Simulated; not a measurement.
# S, a composed functional: a self-consistent calculation at fixed positions

Program: an electronic-structure code (development build), plane waves with its own PAW datasets. The system is an isolated atom, molecule or cluster in a periodic box.

## Input

Lengths are in Å, energies in eV and positions fractional. Keys for the starting density, mixing and convergence are left out.

```yaml
crystal:
  lattice:
    - [9.619314, 0.0, 0.0]
    - [0.0, 11.304574, 0.0]
    - [0.0, 0.0, 10.593702]
  atoms:
    - { symbol: S, position: [0.331655, 0.178272, 0.075528] }
kpoints:
  mp_grid: { grid: [1, 1, 1], shift: [0.0, 0.0, 0.0] }
magnetization:
  spin_polarized: false
scf:
  occupations: { method: fermi_dirac }
  lower_state_search: "off"
hamiltonian:
  pseudopotentials: { kind: paw }
  xc: { exchange: slater, correlation: pbe }
basis:
  ecutwfc: 420
```

## Result

- Free energy: -847.8343 eV per cell, -847.8343 eV per atom (its zero depends on the PAW datasets)
- Energy extrapolated to zero smearing: -847.6433 eV per cell
- Valence electrons: 6
- k-points at the start of the run: 1
- Spin: not polarised

Electrons near each atom are the smooth valence density's integral over a sphere (radii in Å: S 1.32). The spheres may overlap, only waves up to 11 Å⁻¹ are summed, and the values aren't ionic charges.

| Atom | Electrons |
|---|---|
| S 1 | 4.68 |

Long-wave Fourier components of the smooth valence density, as its integral over the cell times exp(-iG·r), in electrons:

| h k l | d, Å | Re | Im |
|---|---|---|---|
| 0 1 0 | 11.305 | 2.45 | -5.06 |
| 0 0 1 | 10.594 | 4.96 | -2.55 |
| 1 0 0 | 9.619 | -2.69 | -4.78 |
| 0 1 1 | 7.730 | -0.12 | -5.22 |
| 0 1 -1 | 7.730 | 4.17 | -3.14 |
| 1 1 0 | 7.326 | -5.13 | 0.32 |
| 1 -1 0 | 7.326 | 2.93 | -4.22 |
| 1 0 1 | 7.122 | -4.25 | -2.81 |
| 1 0 -1 | 7.122 | -0.20 | -5.09 |
| 1 1 1 | 6.026 | -4.11 | 2.45 |
| 1 1 -1 | 6.026 | -4.38 | -1.92 |
| 1 -1 1 | 6.026 | 0.63 | -4.74 |
| 1 -1 -1 | 6.026 | 4.22 | -2.25 |
| 0 2 0 | 5.652 | -2.88 | -3.64 |

This state isn't known to be the ground state.
